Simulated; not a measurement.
# GdO3, PBE: a self-consistent calculation at fixed positions

Program: an electronic-structure code (development build), plane waves with its own PAW datasets. The system is an isolated atom, molecule or cluster in a periodic box.

## Input

Lengths are in Å, energies in eV and positions fractional. Keys for the starting density, mixing and convergence are left out.

```yaml
crystal:
  lattice:
    - [12.678566, 0.0, 0.0]
    - [0.0, 12.678566, 0.0]
    - [0.0, 0.0, 12.678566]
  atoms:
    - { symbol: Gd, position: [0.5, 0.5, 0.5] }
    - { symbol: O, position: [0.344138865, 0.5, 0.612659636] }
    - { symbol: O, position: [0.5, 0.655861135, 0.387340364] }
    - { symbol: O, position: [0.344138865, 0.5, 0.387340364] }
kpoints:
  mp_grid: { grid: [1, 1, 1], shift: [0.0, 0.0, 0.0] }
magnetization:
  spin_polarized: false
scf:
  occupations: { method: fermi_dirac, width: 0.0238 }
  lower_state_search: "off"
hamiltonian:
  pseudopotentials: { kind: paw }
  xc: pbe
basis:
  ecutwfc: 420
```

## Result

- Free energy: -11017.2116 eV per cell, -2754.3029 eV per atom (its zero depends on the PAW datasets)
- Energy extrapolated to zero smearing: -11017.1749 eV per cell
- Valence electrons: 36
- k-points at the start of the run: 1
- Spin: not polarised

Electrons near each atom are the smooth valence density's integral over a sphere (radii in Å: Gd 1.40, O 0.95). The spheres may overlap, only waves up to 11 Å⁻¹ are summed, and the values aren't ionic charges.

| Atom | Electrons |
|---|---|
| Gd 1 | 15.69 |
| O 2 | 5.24 |
| O 3 | 5.24 |
| O 4 | 5.20 |

Long-wave Fourier components of the smooth valence density, as its integral over the cell times exp(-iG·r), in electrons:

| h k l | d, Å | Re | Im |
|---|---|---|---|
| 0 0 1 | 12.679 | -30.6 | -4.06 |
| 0 1 0 | 12.679 | -32.3 | 5.26 |
| 1 0 0 | 12.679 | -29.5 | -10.4 |
| 0 1 1 | 8.965 | 31.0 | -1.71 |
| 0 1 -1 | 8.965 | 24.4 | -6.12 |
| 1 0 1 | 8.965 | 25.7 | 11.8 |
| 1 0 -1 | 8.965 | 25.6 | 3.79 |
| 1 1 0 | 8.965 | 26.0 | 5.07 |
| 1 -1 0 | 8.965 | 26.1 | 15.3 |
| 1 1 1 | 7.320 | -26.3 | -5.92 |
| 1 1 -1 | 7.320 | -19.6 | -1.60 |
| 1 -1 1 | 7.320 | -19.8 | -13.6 |
| 1 -1 -1 | 7.320 | -26.2 | -9.22 |
| 0 0 2 | 6.339 | 17.7 | 5.75 |

This state isn't known to be the ground state.
